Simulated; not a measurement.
# LuC3O3, B3LYP: a self-consistent calculation at fixed positions

Program: an electronic-structure code (development build), plane waves with its own PAW datasets. The system is an isolated atom, molecule or cluster in a periodic box.

## Input

Lengths are in Å, energies in eV and positions fractional. Keys for the starting density, mixing and convergence are left out.

```yaml
crystal:
  lattice:
    - [12.85695, 0.0, 0.0]
    - [0.0, 12.393017, 0.0]
    - [0.0, 0.0, 10.327178]
  atoms:
    - { symbol: Lu, position: [0.479722501, 0.498271771, 0.629089033], spin: 1.0 }
    - { symbol: C, position: [0.340837089, 0.63243634, 0.588438215] }
    - { symbol: O, position: [0.276377189, 0.694735506, 0.567378495] }
    - { symbol: C, position: [0.648013955, 0.597949925, 0.598542291] }
    - { symbol: O, position: [0.723622811, 0.64455792, 0.583554032] }
    - { symbol: C, position: [0.467929389, 0.367194746, 0.455533561] }
    - { symbol: O, position: [0.464568607, 0.305264494, 0.370910967] }
kpoints:
  mp_grid: { grid: [1, 1, 1], shift: [0, 0, 0] }
magnetization:
  spin_polarized: true
scf:
  occupations: { method: fermi_dirac, width: 0.0959 }
hamiltonian:
  pseudopotentials: { kind: paw }
  xc: b3lyp
basis:
  ecutwfc: 420
```

## Result

- Free energy: -17202.7879 eV per cell, -2457.5411 eV per atom (its zero depends on the PAW datasets)
- Valence electrons: 55
- k-points at the start of the run: 1
- Spin: collinear
- Total spin moment of the cell: about 3.0 μB

Electrons near each atom are the smooth valence density's integral over a sphere (radii in Å: Lu 1.40, C 1.06, O 0.95). The spheres may overlap, only waves up to 11 Å⁻¹ are summed, and the values aren't ionic charges. The spin moments are the program's own, from other spheres that don't overlap.

| Atom | Electrons | Spin moment, μB |
|---|---|---|
| Lu 1 | 22.83 | 0.39 |
| C 2 | 4.71 | 0.04 |
| O 3 | 5.97 | 0.08 |
| C 4 | 4.77 | 0.04 |
| O 5 | 6.00 | 0.07 |
| C 6 | 4.67 | 0.05 |
| O 7 | 5.96 | 0.09 |

Long-wave Fourier components of the smooth valence density, as its integral over the cell times exp(-iG·r), in electrons:

| h k l | d, Å | Re | Im |
|---|---|---|---|
| 1 0 0 | 12.857 | -39.9 | -5.32 |
| 0 1 0 | 12.393 | -40.1 | 6.63 |
| 0 0 1 | 10.327 | -40.9 | 21.4 |
| 1 1 0 | 8.923 | 31.4 | 5.93 |
| 1 -1 0 | 8.923 | 32.1 | -1.89 |
| 1 0 1 | 8.051 | 28.7 | -10.6 |
| 1 0 -1 | 8.051 | 27.9 | 18.8 |
| 0 1 1 | 7.934 | 17.4 | -26.7 |
| 0 1 -1 | 7.934 | 40.8 | 13.8 |
| 1 1 1 | 6.752 | -16.4 | 13.6 |
| 1 1 -1 | 6.752 | -28.6 | -21.3 |
| 1 -1 1 | 6.752 | -29.0 | 16.4 |
| 1 -1 -1 | 6.752 | -15.2 | -13.9 |
| 2 0 0 | 6.428 | 17.0 | 9.29 |

This state isn't known to be the ground state.
